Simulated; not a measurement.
# S6Mg2Zn, B3LYP: a self-consistent calculation at fixed positions

Program: an electronic-structure code (development build), plane waves with its own PAW datasets. The cell is a known structure type with other elements put in, at an estimated volume. It was generated, and needn't be a real material.

## Input

Lengths are in Å, energies in eV and positions fractional. Keys for the starting density, mixing and convergence are left out.

```yaml
crystal:
  lattice:
    - [0.0, 3.572201, 3.572201]
    - [3.572201, 0.0, 3.572201]
    - [3.572201, 3.572201, 0.0]
  atoms:
    - { symbol: S, position: [0.748, 0.252, 0.252] }
    - { symbol: S, position: [0.252, 0.748, 0.252] }
    - { symbol: S, position: [0.252, 0.748, 0.748] }
    - { symbol: S, position: [0.748, 0.252, 0.748] }
    - { symbol: S, position: [0.252, 0.252, 0.748] }
    - { symbol: S, position: [0.748, 0.748, 0.252] }
    - { symbol: Mg, position: [0.25, 0.25, 0.25] }
    - { symbol: Mg, position: [0.75, 0.75, 0.75] }
    - { symbol: Zn, position: [0.0, 0.0, 0.0] }
kpoints:
  mp_grid: { grid: [3, 3, 3], shift: [0, 0, 0] }
magnetization:
  spin_polarized: false
scf:
  occupations: { method: fermi_dirac }
hamiltonian:
  pseudopotentials: { kind: paw }
  xc: b3lyp
basis:
  ecutwfc: 420
```

## Result

The hybrid ran on the mesh above. Its free energy and density were then corrected to a 5×5×5 mesh, by adding the change that a BLYP run showed between the two meshes.

- Free energy: -12590.7611 eV per cell, -1398.9735 eV per atom (its zero depends on the PAW datasets)
- Valence electrons: 68
- k-points at the start of the run: 4
- Spin: not polarised

Electrons near each atom are the smooth valence density's integral over a sphere (radii in Å: S 1.32, Mg 1.40, Zn 1.40). The spheres may overlap, only waves up to 11 Å⁻¹ are summed, and the values aren't ionic charges.

| Atom | Electrons |
|---|---|
| S 1 | 6.40 |
| S 2 | 6.40 |
| S 3 | 6.40 |
| S 4 | 6.40 |
| S 5 | 6.40 |
| S 6 | 6.40 |
| Mg 7 | 9.71 |
| Mg 8 | 9.71 |
| Zn 9 | 16.54 |

Long-wave Fourier components of the smooth valence density, as its integral over the cell times exp(-iG·r), in electrons:

| h k l | d, Å | Re | Im |
|---|---|---|---|
| 0 1 0 | 4.125 | 9.47 | 0.00 |
| 1 0 0 | 4.125 | 9.47 | 0.00 |
| 1 1 1 | 4.125 | 9.47 | 0.00 |
| 0 0 1 | 4.125 | 9.47 | 0.00 |
| 0 1 1 | 3.572 | 0.61 | 0.00 |
| 1 0 1 | 3.572 | 0.61 | 0.00 |
| 1 1 0 | 3.572 | 0.61 | 0.00 |
| 1 1 2 | 2.526 | 16.6 | 0.00 |
| 1 -1 0 | 2.526 | 16.6 | 0.00 |
| 0 1 -1 | 2.526 | 16.6 | 0.00 |
| 1 0 -1 | 2.526 | 16.6 | 0.00 |
| 1 2 1 | 2.526 | 16.6 | 0.00 |
| 2 1 1 | 2.526 | 16.6 | 0.00 |
| 0 1 2 | 2.154 | 6.79 | 0.00 |

This state isn't known to be the ground state.
